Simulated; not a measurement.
# CdN2Cl2Zn2O2, a composed functional: a self-consistent calculation at fixed positions

Program: an electronic-structure code (development build), plane waves with its own PAW datasets. The cell is a stack of two films. It was generated, and needn't be a real material.

## Input

Lengths are in Å, energies in eV and positions fractional. Keys for the starting density, mixing and convergence are left out.

```yaml
crystal:
  lattice:
    - [3.464414, -0.032273, 0.007252]
    - [0.049545, -5.500847, -0.002343]
    - [0.020186, 0.004249, 9.617076]
  atoms:
    - { symbol: Cd, position: [0.795677, 0.206975, 0.339266] }
    - { symbol: "N", position: [0.769802, 0.494021, 0.170172] }
    - { symbol: "N", position: [0.783689, 0.968253, 0.519717] }
    - { symbol: Cl, position: [0.304042, 0.454417, 0.485994] }
    - { symbol: Cl, position: [0.331584, 0.0311, 0.180766] }
    - { symbol: Zn, position: [0.218491, 0.556441, 0.932835] }
    - { symbol: Zn, position: [0.216419, 0.039454, 0.773719] }
    - { symbol: O, position: [0.177873, 0.915273, 0.93627] }
    - { symbol: O, position: [0.215767, 0.386109, 0.78157] }
kpoints:
  mp_grid: { grid: [5, 3, 2], shift: [0.0, 0.5, 0.0] }
magnetization:
  spin_polarized: false
scf:
  occupations: { method: fermi_dirac, width: 0.0663 }
  lower_state_search: "off"
hamiltonian:
  pseudopotentials: { kind: paw }
  xc: { exchange: r2scan, correlation: pbe }
basis:
  ecutwfc: 500
```

## Result

- Free energy: -18977.4198 eV per cell, -2108.6022 eV per atom (its zero depends on the PAW datasets)
- Energy extrapolated to zero smearing: -18977.3113 eV per cell
- Valence electrons: 80
- k-points at the start of the run: 16
- Spin: not polarised

Electrons near each atom are the smooth valence density's integral over a sphere (radii in Å: Cd 1.40, N 1.02, Cl 1.28, Zn 1.40, O 0.95). The spheres may overlap, only waves up to 11 Å⁻¹ are summed, and the values aren't ionic charges.

| Atom | Electrons |
|---|---|
| Cd 1 | 18.79 |
| N 2 | 4.19 |
| N 3 | 4.21 |
| Cl 4 | 6.12 |
| Cl 5 | 6.16 |
| Zn 6 | 11.64 |
| Zn 7 | 11.78 |
| O 8 | 5.64 |
| O 9 | 5.64 |

Long-wave Fourier components of the smooth valence density, as its integral over the cell times exp(-iG·r), in electrons:

| h k l | d, Å | Re | Im |
|---|---|---|---|
| 0 0 1 | 9.617 | 2.31 | -2.23 |
| 0 1 0 | 5.500 | 5.52 | -18.5 |
| 0 0 2 | 4.809 | -7.75 | 23.8 |
| 0 1 -1 | 4.776 | 6.68 | 13.7 |
| 0 1 1 | 4.773 | -16.1 | 13.0 |
| 0 1 -2 | 3.622 | -20.8 | 15.6 |
| 0 1 2 | 3.619 | -0.26 | 15.1 |
| 1 0 0 | 3.464 | 8.70 | -13.1 |
| 1 0 1 | 3.263 | 30.5 | -18.0 |
| 1 0 -1 | 3.255 | -26.8 | -23.0 |
| 0 0 3 | 3.206 | -1.99 | 0.92 |
| 1 1 0 | 2.956 | 12.1 | 0.71 |
| 1 -1 0 | 2.907 | -8.39 | 5.45 |
| 1 1 1 | 2.828 | -6.35 | -14.6 |

This state isn't known to be the ground state.
